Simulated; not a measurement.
# H6KClAs4, r2SCAN: a self-consistent calculation at fixed positions

Program: an electronic-structure code (development build), plane waves with its own PAW datasets. The cell is a known structure type with other elements put in, then strained and with its atoms displaced. It was generated, and needn't be a real material.

## Input

Lengths are in Å, energies in eV and positions fractional. Keys for the starting density, mixing and convergence are left out.

```yaml
crystal:
  lattice:
    - [4.874396, 0.020246, 0.07416]
    - [-2.419664, 4.543118, 0.06311]
    - [0.125388, 0.195606, 8.7523]
  atoms:
    - { symbol: H, position: [0.488994, 0.967333, 0.326266] }
    - { symbol: H, position: [0.490532, 0.511139, 0.302569] }
    - { symbol: H, position: [0.019276, 0.479954, 0.320138] }
    - { symbol: H, position: [0.003586, 0.506505, 0.681516] }
    - { symbol: H, position: [0.528993, 0.496189, 0.699764] }
    - { symbol: H, position: [0.48892, 0.986481, 0.684554] }
    - { symbol: K, position: [0.995004, 0.983951, 0.490791] }
    - { symbol: Cl, position: [0.003704, 0.000383, 0.003533] }
    - { symbol: As, position: [0.325793, 0.677584, 0.204589] }
    - { symbol: As, position: [0.680495, 0.324661, 0.204982] }
    - { symbol: As, position: [0.354288, 0.694426, 0.786825] }
    - { symbol: As, position: [0.668392, 0.34055, 0.796293] }
kpoints:
  mp_grid: { grid: [4, 4, 2], shift: [0.5, 0.5, 0.0] }
magnetization:
  spin_polarized: false
scf:
  occupations: { method: fermi_dirac, width: 0.0364 }
  lower_state_search: "off"
hamiltonian:
  pseudopotentials: { kind: paw }
  xc: r2scan
basis:
  ecutwfc: 500
```

## Result

- Free energy: -22174.9378 eV per cell, -1847.9115 eV per atom (its zero depends on the PAW datasets)
- Energy extrapolated to zero smearing: -22174.9255 eV per cell
- Valence electrons: 82
- k-points at the start of the run: 16
- Spin: not polarised

Electrons near each atom are the smooth valence density's integral over a sphere (radii in Å: H 0.66, K 1.40, Cl 1.28, As 1.40). The spheres may overlap, only waves up to 11 Å⁻¹ are summed, and the values aren't ionic charges.

| Atom | Electrons |
|---|---|
| H 1 | 0.63 |
| H 2 | 0.67 |
| H 3 | 0.68 |
| H 4 | 0.66 |
| H 5 | 0.75 |
| H 6 | 0.70 |
| K 7 | 7.80 |
| Cl 8 | 6.13 |
| As 9 | 14.13 |
| As 10 | 13.90 |
| As 11 | 14.10 |
| As 12 | 14.13 |

Long-wave Fourier components of the smooth valence density, as its integral over the cell times exp(-iG·r), in electrons:

| h k l | d, Å | Re | Im |
|---|---|---|---|
| 0 0 1 | 8.743 | 11.6 | -0.41 |
| 0 1 0 | 4.550 | -11.6 | 2.14 |
| 0 0 2 | 4.372 | -32.9 | -0.31 |
| 1 0 0 | 4.308 | -14.0 | 1.15 |
| 1 -1 0 | 4.283 | -16.9 | -0.62 |
| 0 1 1 | 4.111 | -7.65 | -1.35 |
| 0 1 -1 | 3.965 | -5.26 | -0.57 |
| 1 0 1 | 3.938 | -7.64 | -2.44 |
| 1 -1 1 | 3.854 | -6.39 | 1.31 |
| 1 -1 -1 | 3.839 | -8.23 | -2.10 |
| 1 0 -1 | 3.795 | -6.00 | 3.54 |
| 0 1 2 | 3.224 | 26.5 | -0.25 |
| 1 0 2 | 3.143 | 26.4 | -0.59 |
| 0 1 -2 | 3.085 | 24.7 | -1.79 |

This state isn't known to be the ground state.
